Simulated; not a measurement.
# BiPd3, r2SCANh: a self-consistent calculation at fixed positions

Program: an electronic-structure code (development build), plane waves with its own PAW datasets. The cell is a known structure type with other elements put in, then strained and with its atoms displaced. It was generated, and needn't be a real material.

## Input

Lengths are in Å, energies in eV and positions fractional. Keys for the starting density, mixing and convergence are left out.

```yaml
crystal:
  lattice:
    - [4.249377, 0.005953, 0.001582]
    - [0.005953, 4.246485, -0.001075]
    - [0.001582, -0.001075, 4.235152]
  atoms:
    - { symbol: Bi, position: [0.010288, 0.995874, 0.026301] }
    - { symbol: Pd, position: [0.002858, 0.509831, 0.49494] }
    - { symbol: Pd, position: [0.509341, 0.014674, 0.513259] }
    - { symbol: Pd, position: [0.428559, 0.498445, 0.9876] }
kpoints:
  mp_grid: { grid: [3, 3, 3], shift: [0, 0, 0] }
magnetization:
  spin_polarized: false
scf:
  occupations: { method: fermi_dirac, width: 0.0255 }
hamiltonian:
  pseudopotentials: { kind: paw }
  xc: r2scanh
basis:
  ecutwfc: 500
```

## Result

The hybrid ran on the mesh above. Its free energy and density were then corrected to a 4×4×4 mesh, by adding the change that an r2SCAN run showed between the two meshes.

- Free energy: -33366.3386 eV per cell, -8341.5847 eV per atom (its zero depends on the PAW datasets)
- Valence electrons: 69
- k-points at the start of the run: 14
- Spin: not polarised

Electrons near each atom are the smooth valence density's integral over a sphere (radii in Å: Bi 1.40, Pd 1.40). The spheres may overlap, only waves up to 11 Å⁻¹ are summed, and the values aren't ionic charges.

| Atom | Electrons |
|---|---|
| Bi 1 | 12.80 |
| Pd 2 | 17.23 |
| Pd 3 | 17.20 |
| Pd 4 | 17.25 |

Long-wave Fourier components of the smooth valence density, as its integral over the cell times exp(-iG·r), in electrons:

| h k l | d, Å | Re | Im |
|---|---|---|---|
| 1 0 0 | 4.249 | -2.48 | -6.36 |
| 0 1 0 | 4.247 | -3.97 | -0.30 |
| 0 0 1 | 4.235 | -4.06 | 0.12 |
| 1 1 0 | 3.008 | -4.88 | 7.63 |
| 1 0 1 | 3.001 | -2.53 | -9.53 |
| 1 -1 0 | 2.999 | -4.97 | 3.40 |
| 0 1 -1 | 2.999 | -3.99 | 1.28 |
| 1 0 -1 | 2.999 | -3.03 | -2.60 |
| 0 1 1 | 2.998 | -3.68 | -0.42 |
| 1 1 1 | 2.453 | 33.4 | 1.03 |
| 1 1 -1 | 2.452 | 34.3 | 2.65 |
| 1 -1 1 | 2.449 | 33.6 | 3.52 |
| 1 -1 -1 | 2.447 | 34.3 | 5.13 |
| 2 0 0 | 2.125 | 26.0 | 4.49 |

This state isn't known to be the ground state.
